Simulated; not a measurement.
# O8H4P2Cs2, LDA: a self-consistent calculation at fixed positions

Program: an electronic-structure code (development build), plane waves with its own PAW datasets. The cell is strained, with displaced atoms. It was generated, and needn't be a real material.

## Input

Lengths are in Å, energies in eV and positions fractional. Keys for the starting density, mixing and convergence are left out.

```yaml
crystal:
  lattice:
    - [7.721046, 0.138581, -0.108452]
    - [0.1118, 6.177063, -0.003914]
    - [-1.514029, -0.028881, 4.447515]
  atoms:
    - { symbol: O, position: [0.321563, 0.748496, 0.839062] }
    - { symbol: O, position: [0.676896, 0.251343, 0.159216] }
    - { symbol: H, position: [0.347785, 0.752634, 0.192354] }
    - { symbol: H, position: [0.651746, 0.254414, 0.800452] }
    - { symbol: P, position: [0.233633, 0.746848, 0.526179] }
    - { symbol: P, position: [0.76273, 0.253235, 0.475583] }
    - { symbol: O, position: [0.389863, 0.74775, 0.381827] }
    - { symbol: O, position: [0.612479, 0.244136, 0.608175] }
    - { symbol: H, position: [0.001735, 0.50056, 0.49714] }
    - { symbol: H, position: [0.998701, 0.001783, 0.494283] }
    - { symbol: O, position: [0.124183, 0.559383, 0.402973] }
    - { symbol: O, position: [0.874695, 0.051876, 0.590324] }
    - { symbol: O, position: [0.872891, 0.444398, 0.584435] }
    - { symbol: O, position: [0.126592, 0.945197, 0.41265] }
    - { symbol: Cs, position: [0.264386, 0.245761, 0.035082] }
    - { symbol: Cs, position: [0.734464, 0.752366, 0.956302] }
kpoints:
  mp_grid: { grid: [3, 3, 4], shift: [0.0, 0.0, 0.0] }
magnetization:
  spin_polarized: false
scf:
  occupations: { method: fermi_dirac }
  lower_state_search: "off"
hamiltonian:
  pseudopotentials: { kind: paw }
  xc: lda
basis:
  ecutwfc: 420
```

## Result

- Free energy: -16973.4653 eV per cell, -1060.8416 eV per atom (its zero depends on the PAW datasets)
- Energy extrapolated to zero smearing: -16973.4653 eV per cell
- Valence electrons: 80
- k-points at the start of the run: 19
- Spin: not polarised

Electrons near each atom are the smooth valence density's integral over a sphere (radii in Å: O 0.95, H 0.66, P 1.39, Cs 1.40). The spheres may overlap, only waves up to 11 Å⁻¹ are summed, and the values aren't ionic charges.

| Atom | Electrons |
|---|---|
| O 1 | 6.04 |
| O 2 | 6.03 |
| H 3 | 1.48 |
| H 4 | 1.42 |
| P 5 | 11.46 |
| P 6 | 11.55 |
| O 7 | 6.16 |
| O 8 | 6.22 |
| H 9 | 0.72 |
| H 10 | 0.79 |
| O 11 | 6.02 |
| O 12 | 6.00 |
| O 13 | 6.01 |
| O 14 | 6.04 |
| Cs 15 | 6.69 |
| Cs 16 | 6.69 |

Long-wave Fourier components of the smooth valence density, as its integral over the cell times exp(-iG·r), in electrons:

| h k l | d, Å | Re | Im |
|---|---|---|---|
| 1 0 0 | 7.271 | 2.39 | 0.09 |
| 0 1 0 | 6.174 | 0.29 | 0.24 |
| 1 1 0 | 4.787 | 18.1 | 0.17 |
| 1 -1 0 | 4.630 | -18.0 | -0.16 |
| 1 0 -1 | 4.512 | -4.97 | -0.42 |
| 0 0 1 | 4.426 | -16.6 | -0.24 |
| 1 1 -1 | 3.681 | -17.0 | 0.06 |
| 2 0 0 | 3.635 | -16.4 | -0.24 |
| 1 -1 -1 | 3.606 | 16.9 | -0.29 |
| 0 1 -1 | 3.598 | -0.11 | -0.49 |
| 0 1 1 | 3.596 | -0.02 | 0.52 |
| 2 0 -1 | 3.429 | 0.36 | 0.56 |
| 1 0 1 | 3.318 | -16.3 | -0.34 |
| 2 1 0 | 3.180 | -9.46 | -0.09 |

This state isn't known to be the ground state.
